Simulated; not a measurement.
# PbTiO3, a composed functional: a self-consistent calculation at fixed positions

Program: an electronic-structure code (development build), plane waves with its own PAW datasets. The cell is strained, with displaced atoms. It was generated, and needn't be a real material.

## Input

Lengths are in Å, energies in eV and positions fractional. Keys for the starting density, mixing and convergence are left out.

```yaml
crystal:
  lattice:
    - [3.961598, -0.00015, -0.00017]
    - [-0.00015, 3.962189, 0.000268]
    - [-0.00017, 0.000268, 3.96233]
  atoms:
    - { symbol: Pb, position: [0.007758, 0.994938, 0.010758], spin: 0.0 }
    - { symbol: Ti, position: [0.501995, 0.497148, 0.504908], spin: 1.0 }
    - { symbol: O, position: [0.501514, 0.510109, 0.017196], spin: 0.0 }
    - { symbol: O, position: [0.526474, 0.008713, 0.510363], spin: 0.0 }
    - { symbol: O, position: [0.98758, 0.506351, 0.492147], spin: 0.0 }
kpoints:
  mp_grid: { grid: [3, 3, 3], shift: [0, 0, 0] }
magnetization:
  spin_polarized: true
scf:
  occupations: { method: fermi_dirac, width: 0.1192 }
hamiltonian:
  pseudopotentials: { kind: paw }
  xc: { preset: r2scan0, exx: 0.184 }
basis:
  ecutwfc: 500
```

## Result

The hybrid ran on the mesh above. Its free energy and density were then corrected to a 5×5×5 mesh, by adding the change that an r2SCAN run showed between the two meshes.

- Free energy: -16131.6900 eV per cell, -3226.3380 eV per atom (its zero depends on the PAW datasets)
- Valence electrons: 44
- k-points at the start of the run: 14
- Spin: collinear, with every site's spin moment under 0.01 μB

Electrons near each atom are the smooth valence density's integral over a sphere (radii in Å: Pb 1.40, Ti 1.40, O 0.95). The spheres may overlap, only waves up to 11 Å⁻¹ are summed, and the values aren't ionic charges.

| Atom | Electrons |
|---|---|
| Pb 1 | 11.74 |
| Ti 2 | 11.73 |
| O 3 | 5.75 |
| O 4 | 5.75 |
| O 5 | 5.75 |

Long-wave Fourier components of the smooth valence density, as the integral over the cell of the density times exp(-iG·r), in electrons:

| h k l | d, Å | Re | Im |
|---|---|---|---|
| 0 0 1 | 3.962 | -4.35 | -0.85 |
| 0 1 0 | 3.962 | -4.32 | 0.38 |
| 1 0 0 | 3.962 | -4.28 | 0.97 |
| 0 1 1 | 2.802 | 9.37 | 0.99 |
| 1 0 -1 | 2.802 | 9.27 | -0.77 |
| 1 -1 0 | 2.802 | 9.29 | -0.57 |
| 0 1 -1 | 2.802 | 9.21 | 0.38 |
| 1 0 1 | 2.801 | 9.16 | -2.13 |
| 1 1 0 | 2.801 | 9.37 | 0.38 |
| 1 -1 -1 | 2.288 | 10.6 | 0.62 |
| 1 1 1 | 2.288 | 10.4 | -1.68 |
| 1 1 -1 | 2.287 | 10.6 | -0.41 |
| 1 -1 1 | 2.287 | 10.5 | -0.67 |
| 0 0 2 | 1.981 | 17.8 | -1.60 |

This state isn't known to be the ground state. A hybrid can settle in a wrong state on a partly filled d or f shell, so these values are doubtful.
